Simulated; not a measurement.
# O7SrAl2B2, PBE: a self-consistent calculation at fixed positions

Program: an electronic-structure code (development build), plane waves with its own PAW datasets. The cell matches entry 1521340 of the Crystallography Open Database, at 1.009 times its volume per atom.

## Input

Lengths are in Å, energies in eV and positions fractional. Keys for the starting density, mixing and convergence are left out.

```yaml
crystal:
  lattice:
    - [2.458907, 4.258945, 0.0]
    - [-2.458907, 4.258945, 0.0]
    - [0.0, -2.839293, 8.00126]
  atoms:
    - { symbol: O, position: [0.5, 0.4999, 0.4999] }
    - { symbol: O, position: [0.3205, 0.9572, 0.7927] }
    - { symbol: O, position: [0.515, 0.3205, 0.7927] }
    - { symbol: O, position: [0.9572, 0.515, 0.7927] }
    - { symbol: O, position: [0.485, 0.0428, 0.2073] }
    - { symbol: O, position: [0.0428, 0.6795, 0.2073] }
    - { symbol: O, position: [0.6795, 0.485, 0.2073] }
    - { symbol: Sr, position: [0.0, 0.0, 0.0] }
    - { symbol: Al, position: [0.5704, 0.5703, 0.7111] }
    - { symbol: Al, position: [0.4296, 0.4297, 0.2889] }
    - { symbol: B, position: [0.7353, 0.7352, 0.2058] }
    - { symbol: B, position: [0.2647, 0.2648, 0.7942] }
kpoints:
  mp_grid: { grid: [4, 4, 3], shift: [0.0, 0.0, 0.5] }
magnetization:
  spin_polarized: false
scf:
  occupations: { method: fermi_dirac, width: 0.0232 }
  lower_state_search: "off"
hamiltonian:
  pseudopotentials: { kind: paw }
  xc: pbe
basis:
  ecutwfc: 420
```

## Result

- Free energy: -8919.4766 eV per cell, -743.2897 eV per atom (its zero depends on the PAW datasets)
- Energy extrapolated to zero smearing: -8919.4766 eV per cell
- Valence electrons: 64
- k-points at the start of the run: 26
- Spin: not polarised

Electrons near each atom are the smooth valence density's integral over a sphere (radii in Å: O 0.95, Sr 1.40, Al 1.40, B 1.15). The spheres may overlap, only waves up to 11 Å⁻¹ are summed, and the values aren't ionic charges.

| Atom | Electrons |
|---|---|
| O 1 | 5.87 |
| O 2 | 5.95 |
| O 3 | 5.95 |
| O 4 | 5.95 |
| O 5 | 5.95 |
| O 6 | 5.95 |
| O 7 | 5.95 |
| Sr 8 | 8.03 |
| Al 9 | 4.86 |
| Al 10 | 4.87 |
| B 11 | 5.11 |
| B 12 | 5.11 |

Long-wave Fourier components of the smooth valence density, as its integral over the cell times exp(-iG·r), in electrons:

| h k l | d, Å | Re | Im |
|---|---|---|---|
| 0 0 1 | 8.001 | 12.1 | 0.00 |
| 0 1 0 | 4.194 | -6.21 | 0.00 |
| 1 0 0 | 4.194 | -6.21 | 0.00 |
| 1 1 -1 | 4.193 | -6.21 | 0.00 |
| 0 1 -1 | 4.014 | 2.84 | 0.00 |
| 1 0 -1 | 4.014 | 2.84 | 0.00 |
| 1 1 0 | 4.014 | 2.84 | 0.00 |
| 0 0 2 | 4.001 | -20.0 | 0.01 |
| 0 1 1 | 3.473 | 16.7 | 0.01 |
| 1 0 1 | 3.473 | 16.7 | 0.00 |
| 1 1 -2 | 3.473 | 16.7 | 0.00 |
| 0 1 -2 | 3.186 | 0.80 | 0.00 |
| 1 0 -2 | 3.186 | 0.79 | 0.01 |
| 1 1 1 | 3.186 | 0.79 | -0.01 |

This state isn't known to be the ground state.
